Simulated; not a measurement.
# Rb2PbCl6, a composed functional: a self-consistent calculation at fixed positions

Program: an electronic-structure code (development build), plane waves with its own PAW datasets. The cell is a known structure type with other elements put in, at an estimated volume, with no exact symmetry. It was generated, and needn't be a real material.

## Input

Lengths are in Å, energies in eV and positions fractional. Keys for the starting density, mixing and convergence are left out.

```yaml
crystal:
  lattice:
    - [0.07079422, 5.05289655, 5.06930823]
    - [5.07018516, 0.10378125, 5.03632119]
    - [5.07797535, 5.0276997, 0.09599106]
  atoms:
    - { symbol: Rb, position: [0.251669, 0.244265, 0.256355] }
    - { symbol: Rb, position: [0.749872, 0.747969, 0.752501] }
    - { symbol: Pb, position: [0.003986, 0.011783, 0.99376] }
    - { symbol: Cl, position: [0.751942, 0.238285, 0.241067] }
    - { symbol: Cl, position: [0.244221, 0.75412, 0.246274] }
    - { symbol: Cl, position: [0.227995, 0.759465, 0.766538] }
    - { symbol: Cl, position: [0.754968, 0.237742, 0.770839] }
    - { symbol: Cl, position: [0.234789, 0.236238, 0.766459] }
    - { symbol: Cl, position: [0.757539, 0.76348, 0.234651] }
kpoints:
  mp_grid: { grid: [3, 3, 3], shift: [0.0, 0.0, 0.5] }
magnetization:
  spin_polarized: false
scf:
  occupations: { method: gaussian, width: 0.0233 }
  lower_state_search: "off"
hamiltonian:
  pseudopotentials: { kind: paw }
  xc: { exchange: { b88: 0.54, pbe: 0.46 }, correlation: vwn5 }
basis:
  ecutwfc: 420
```

## Result

- Free energy: -25271.2478 eV per cell, -2807.9164 eV per atom (its zero depends on the PAW datasets)
- Energy extrapolated to zero smearing: -25271.2478 eV per cell
- Valence electrons: 74
- k-points at the start of the run: 14
- Spin: not polarised

Electrons near each atom are the smooth valence density's integral over a sphere (radii in Å: Rb 1.40, Pb 1.40, Cl 1.28). The spheres may overlap, only waves up to 11 Å⁻¹ are summed, and the values aren't ionic charges.

| Atom | Electrons |
|---|---|
| Rb 1 | 7.45 |
| Rb 2 | 7.45 |
| Pb 3 | 12.35 |
| Cl 4 | 6.31 |
| Cl 5 | 6.28 |
| Cl 6 | 6.30 |
| Cl 7 | 6.32 |
| Cl 8 | 6.36 |
| Cl 9 | 6.28 |

Long-wave Fourier components of the smooth valence density, as the integral over the cell of the density times exp(-iG·r), in electrons:

| h k l | d, Å | Re | Im |
|---|---|---|---|
| 1 1 1 | 5.890 | 13.7 | -0.57 |
| 1 0 0 | 5.781 | 13.3 | -0.15 |
| 0 0 1 | 5.741 | 14.1 | 0.30 |
| 0 1 0 | 5.729 | 13.8 | -0.71 |
| 0 1 1 | 5.038 | 8.86 | -0.49 |
| 1 1 0 | 5.003 | 8.82 | -0.50 |
| 1 0 1 | 4.987 | 8.78 | 1.80 |
| 2 1 1 | 3.578 | 9.98 | -0.13 |
| 1 2 1 | 3.572 | 10.0 | -1.66 |
| 1 1 2 | 3.572 | 10.1 | 0.10 |
| 1 0 -1 | 3.529 | 10.1 | -0.82 |
| 1 -1 0 | 3.517 | 9.93 | 0.04 |
| 0 1 -1 | 3.487 | 9.95 | -0.90 |
| 1 2 2 | 3.064 | 6.84 | -0.80 |

This state isn't known to be the ground state.
